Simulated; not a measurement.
# CrC4H12, RPBE: a self-consistent calculation at fixed positions

Program: an electronic-structure code (development build), plane waves with its own PAW datasets. The system is an isolated atom, molecule or cluster in a periodic box.

## Input

Lengths are in Å, energies in eV and positions fractional. Keys for the starting density, mixing and convergence are left out.

```yaml
crystal:
  lattice:
    - [15.637062, 0.0, 0.0]
    - [0.0, 15.637062, 0.0]
    - [0.0, 0.0, 15.637062]
  atoms:
    - { symbol: Cr, position: [0.5, 0.5, 0.5], spin: 3 }
    - { symbol: C, position: [0.580943849, 0.580943849, 0.580943849] }
    - { symbol: H, position: [0.567361387, 0.567361387, 0.647951211] }
    - { symbol: H, position: [0.647951211, 0.567361387, 0.567361387] }
    - { symbol: H, position: [0.567361387, 0.647951211, 0.567361387] }
    - { symbol: C, position: [0.580943849, 0.419056151, 0.419056151] }
    - { symbol: H, position: [0.621087936, 0.378912064, 0.459501887] }
    - { symbol: H, position: [0.540498113, 0.378912064, 0.378912064] }
    - { symbol: H, position: [0.621087936, 0.459501887, 0.378912064] }
    - { symbol: C, position: [0.419056151, 0.580943849, 0.419056151] }
    - { symbol: H, position: [0.378912064, 0.621087936, 0.459501887] }
    - { symbol: H, position: [0.459501887, 0.621087936, 0.378912064] }
    - { symbol: H, position: [0.378912064, 0.540498113, 0.378912064] }
    - { symbol: C, position: [0.419056151, 0.419056151, 0.580943849] }
    - { symbol: H, position: [0.432638613, 0.432638613, 0.647951211] }
    - { symbol: H, position: [0.352048789, 0.432638613, 0.567361387] }
    - { symbol: H, position: [0.432638613, 0.352048789, 0.567361387] }
kpoints:
  mp_grid: { grid: [1, 1, 1], shift: [0.0, 0.0, 0.0] }
magnetization:
  spin_polarized: true
scf:
  occupations: { method: fermi_dirac }
hamiltonian:
  pseudopotentials: { kind: paw }
  xc: rpbe
basis:
  ecutwfc: 420
```

## Result

- Free energy: -4583.1933 eV per cell, -269.5996 eV per atom (its zero depends on the PAW datasets)
- Energy extrapolated to zero smearing: -4583.1932 eV per cell
- Valence electrons: 42
- k-points at the start of the run: 1
- Spin: collinear
- Total spin moment of the cell: about 2.0 μB

Electrons near each atom are the smooth valence density's integral over a sphere (radii in Å: Cr 1.40, C 1.06, H 0.66). The spheres may overlap, only waves up to 11 Å⁻¹ are summed, and the values aren't ionic charges. The spin moments are the program's own, from other spheres that don't overlap.

| Atom | Electrons | Spin moment, μB |
|---|---|---|
| Cr 1 | 13.12 | 2.22 |
| C 2 | 4.36 | -0.04 |
| H 3 | 0.87 | 0.00 |
| H 4 | 0.87 | 0.00 |
| H 5 | 0.87 | 0.00 |
| C 6 | 4.36 | -0.04 |
| H 7 | 0.87 | 0.00 |
| H 8 | 0.87 | 0.00 |
| H 9 | 0.87 | 0.00 |
| C 10 | 4.36 | -0.04 |
| H 11 | 0.87 | 0.00 |
| H 12 | 0.87 | 0.00 |
| H 13 | 0.87 | 0.00 |
| C 14 | 4.36 | -0.04 |
| H 15 | 0.87 | 0.00 |
| H 16 | 0.87 | 0.00 |
| H 17 | 0.87 | 0.00 |

Long-wave Fourier components of the smooth valence density, as its integral over the cell times exp(-iG·r), in electrons:

| h k l | d, Å | Re | Im |
|---|---|---|---|
| 0 0 1 | 15.637 | -36.9 | -0.01 |
| 0 1 0 | 15.637 | -36.9 | 0.00 |
| 1 0 0 | 15.637 | -36.9 | 0.00 |
| 0 1 1 | 11.057 | 32.7 | 0.00 |
| 0 1 -1 | 11.057 | 32.7 | 0.00 |
| 1 0 1 | 11.057 | 32.7 | 0.00 |
| 1 0 -1 | 11.057 | 32.7 | 0.00 |
| 1 1 0 | 11.057 | 32.7 | 0.00 |
| 1 -1 0 | 11.057 | 32.7 | 0.00 |
| 1 1 1 | 9.028 | -29.1 | -3.23 |
| 1 1 -1 | 9.028 | -29.1 | 3.23 |
| 1 -1 1 | 9.028 | -29.0 | 3.28 |
| 1 -1 -1 | 9.028 | -29.0 | -3.28 |
| 0 0 2 | 7.819 | 24.5 | 0.05 |

This state isn't known to be the ground state.
